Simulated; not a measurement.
# Na4I4, r2SCAN: a self-consistent calculation at fixed positions

Program: an electronic-structure code (development build), plane waves with its own PAW datasets. The cell is strained, with displaced atoms. It was generated, and needn't be a real material.

## Input

Lengths are in Å, energies in eV and positions fractional. Keys for the starting density, mixing and convergence are left out.

```yaml
crystal:
  lattice:
    - [7.358476, 0.064782, -0.1149]
    - [0.065028, 6.980547, 0.060309]
    - [-0.11929, 0.060183, 7.219092]
  atoms:
    - { symbol: Na, position: [0.252135, 0.183187, 0.288183] }
    - { symbol: Na, position: [0.719676, 0.748058, 0.302349] }
    - { symbol: Na, position: [0.194038, 0.730047, 0.724854] }
    - { symbol: Na, position: [0.72173, 0.25599, 0.719692] }
    - { symbol: I, position: [0.414013, 0.492016, 0.941281] }
    - { symbol: I, position: [0.495988, 0.012202, 0.485573] }
    - { symbol: I, position: [0.98749, 0.420032, 0.472593] }
    - { symbol: I, position: [0.022668, 0.949659, 0.996529] }
kpoints:
  mp_grid: { grid: [3, 3, 3], shift: [0.5, 0.0, 0.5] }
magnetization:
  spin_polarized: false
scf:
  occupations: { method: fermi_dirac }
  lower_state_search: "off"
hamiltonian:
  pseudopotentials: { kind: paw }
  xc: r2scan
basis:
  ecutwfc: 500
```

## Result

- Free energy: -36076.4417 eV per cell, -4509.5552 eV per atom (its zero depends on the PAW datasets)
- Energy extrapolated to zero smearing: -36076.4417 eV per cell
- Valence electrons: 104
- k-points at the start of the run: 14
- Spin: not polarised

Electrons near each atom are the smooth valence density's integral over a sphere (radii in Å: Na 1.40, I 1.40). The spheres may overlap, only waves up to 11 Å⁻¹ are summed, and the values aren't ionic charges.

| Atom | Electrons |
|---|---|
| Na 1 | 8.37 |
| Na 2 | 8.17 |
| Na 3 | 8.29 |
| Na 4 | 8.20 |
| I 5 | 15.14 |
| I 6 | 15.22 |
| I 7 | 15.16 |
| I 8 | 15.14 |

Long-wave Fourier components of the smooth valence density, as its integral over the cell times exp(-iG·r), in electrons:

| h k l | d, Å | Re | Im |
|---|---|---|---|
| 1 0 0 | 7.355 | 1.73 | -9.22 |
| 0 0 1 | 7.215 | -8.01 | 2.34 |
| 0 1 0 | 6.979 | 2.97 | -3.96 |
| 1 0 -1 | 5.236 | 1.02 | -8.06 |
| 1 1 0 | 5.110 | -0.41 | 3.30 |
| 1 0 1 | 5.069 | 5.40 | -12.8 |
| 0 1 1 | 5.061 | -2.72 | 2.76 |
| 1 -1 0 | 5.016 | -2.28 | -0.49 |
| 0 1 -1 | 4.973 | -1.40 | 19.0 |
| 1 1 -1 | 4.189 | 59.9 | -18.5 |
| 1 -1 -1 | 4.187 | 44.8 | 16.9 |
| 1 1 1 | 4.151 | 35.0 | 49.6 |
| 1 -1 1 | 4.053 | 44.2 | -22.9 |
| 2 0 0 | 3.677 | 14.7 | 0.05 |

This state isn't known to be the ground state.
